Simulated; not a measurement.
# Rb3Ge2S6, a composed functional: a self-consistent calculation at fixed positions

Program: an electronic-structure code (development build), plane waves with its own PAW datasets. The cell is a crystal's, with a point defect. It was generated, and needn't be a real material.

## Input

Lengths are in Å, energies in eV and positions fractional. Keys for the starting density, mixing and convergence are left out.

```yaml
crystal:
  lattice:
    - [0.000141, 6.911264, 0.000252]
    - [6.727889, -3.455495, -0.000197]
    - [1.179916, 3.455368, -7.890157]
  atoms:
    - { symbol: Rb, position: [0.89663, 0.56529, 0.802054] }
    - { symbol: Rb, position: [0.174824, 0.41219, 0.160768] }
    - { symbol: Rb, position: [0.707818, 0.806314, 0.34732] }
    - { symbol: Ge, position: [0.427415, 0.075249, 0.174328] }
    - { symbol: Ge, position: [0.544539, 0.926404, 0.805836] }
    - { symbol: S, position: [0.782547, 0.055854, 0.973212] }
    - { symbol: S, position: [0.239075, 0.985105, 0.015387] }
    - { symbol: S, position: [0.56975, 0.353473, 0.213915] }
    - { symbol: S, position: [0.426203, 0.647056, 0.749848] }
    - { symbol: S, position: [0.189528, 0.81496, 0.414485] }
    - { symbol: S, position: [0.776051, 0.178302, 0.606387] }
kpoints:
  mp_grid: { grid: [3, 3, 3], shift: [0.0, 0.0, 0.0] }
magnetization:
  spin_polarized: false
scf:
  occupations: { method: fermi_dirac }
  lower_state_search: "off"
hamiltonian:
  pseudopotentials: { kind: paw }
  xc:
    exchange: { pbe: { weight: 1.0, kappa: 0.543, mu: 0.1128 } }
    correlation: { pbe: { weight: 1.0, beta: 0.0734 } }
basis:
  ecutwfc: 420
```

## Result

- Free energy: -23351.9178 eV per cell, -2122.9016 eV per atom (its zero depends on the PAW datasets)
- Energy extrapolated to zero smearing: -23351.7963 eV per cell
- Valence electrons: 91
- k-points at the start of the run: 14
- Spin: not polarised

Electrons near each atom are the smooth valence density's integral over a sphere (radii in Å: Rb 1.40, Ge 1.40, S 1.32). The spheres may overlap, only waves up to 11 Å⁻¹ are summed, and the values aren't ionic charges.

| Atom | Electrons |
|---|---|
| Rb 1 | 7.45 |
| Rb 2 | 7.44 |
| Rb 3 | 7.45 |
| Ge 4 | 13.60 |
| Ge 5 | 13.49 |
| S 6 | 5.18 |
| S 7 | 5.40 |
| S 8 | 5.57 |
| S 9 | 5.49 |
| S 10 | 5.12 |
| S 11 | 5.26 |

Long-wave Fourier components of the smooth valence density, as its integral over the cell times exp(-iG·r), in electrons:

| h k l | d, Å | Re | Im |
|---|---|---|---|
| 0 0 1 | 7.890 | 15.4 | -3.78 |
| 0 1 0 | 6.654 | 20.1 | 4.64 |
| 1 -1 0 | 5.853 | -20.0 | 2.65 |
| 1 0 1 | 5.853 | -20.6 | -4.17 |
| 1 0 0 | 5.590 | -20.8 | 2.72 |
| 1 -1 1 | 5.589 | -20.9 | -13.6 |
| 0 1 1 | 5.504 | -5.26 | -9.59 |
| 0 1 -1 | 4.752 | 19.0 | -5.58 |
| 1 -1 -1 | 4.135 | 9.52 | 7.06 |
| 1 0 2 | 4.135 | 6.27 | 0.01 |
| 0 0 2 | 3.945 | -20.4 | 0.17 |
| 1 0 -1 | 3.865 | 5.89 | -7.10 |
| 1 -1 2 | 3.865 | 0.27 | 0.85 |
| 1 1 1 | 3.739 | -4.38 | 2.93 |

This state isn't known to be the ground state.
